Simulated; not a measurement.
# TlC, a composed functional: a self-consistent calculation at fixed positions

Program: an electronic-structure code (development build), plane waves with its own PAW datasets. The cell is a known structure type with other elements put in, then strained and with its atoms displaced. It was generated, and needn't be a real material.

## Input

Lengths are in Å, energies in eV and positions fractional. Keys for the starting density, mixing and convergence are left out.

```yaml
crystal:
  lattice:
    - [0.007621, 2.451307, 2.468207]
    - [2.447069, 0.01442, 2.461408]
    - [2.459328, 2.456766, 0.002162]
  atoms:
    - { symbol: Tl, position: [0.94162, 0.004264, 0.019111] }
    - { symbol: C, position: [0.534744, 0.502086, 0.512743] }
kpoints:
  mp_grid: { grid: [4, 4, 4], shift: [0, 0, 0] }
magnetization:
  spin_polarized: false
scf:
  occupations: { method: fermi_dirac }
hamiltonian:
  pseudopotentials: { kind: paw }
  xc:
    exchange: pbe
    correlation: pbe
    exx: { coeff: 0.225, omega: 0.196 }
basis:
  ecutwfc: 420
```

## Result

The hybrid ran on the mesh above. Its free energy and density were then corrected to a 6×6×6 mesh, by adding the change that a PBE run showed between the two meshes.

- Free energy: -11693.4699 eV per cell, -5846.7350 eV per atom (its zero depends on the PAW datasets)
- Valence electrons: 17
- k-points at the start of the run: 36
- Spin: not polarised

Electrons near each atom are the smooth valence density's integral over a sphere (radii in Å: Tl 1.40, C 1.06). The spheres may overlap, only waves up to 11 Å⁻¹ are summed, and the values aren't ionic charges.

| Atom | Electrons |
|---|---|
| Tl 1 | 11.45 |
| C 2 | 3.50 |

Long-wave Fourier components of the smooth valence density, as its integral over the cell times exp(-iG·r), in electrons:

| h k l | d, Å | Re | Im |
|---|---|---|---|
| 1 1 1 | 2.842 | 4.27 | 2.07 |
| 0 0 1 | 2.839 | 4.27 | -0.60 |
| 1 0 0 | 2.830 | 3.93 | 2.78 |
| 0 1 0 | 2.820 | 4.28 | -0.14 |
| 1 1 0 | 2.464 | 6.81 | 1.42 |
| 0 1 1 | 2.449 | 7.04 | -0.95 |
| 1 0 1 | 2.447 | 6.88 | 0.81 |
| 2 1 1 | 1.739 | 3.00 | 1.23 |
| 1 0 -1 | 1.739 | 3.23 | 1.24 |
| 1 1 2 | 1.738 | 3.50 | 0.01 |
| 1 2 1 | 1.735 | 3.47 | 0.32 |
| 0 1 -1 | 1.733 | 3.53 | 0.31 |
| 1 -1 0 | 1.724 | 3.27 | 0.93 |
| 2 2 1 | 1.486 | 1.31 | 1.22 |

This state isn't known to be the ground state.
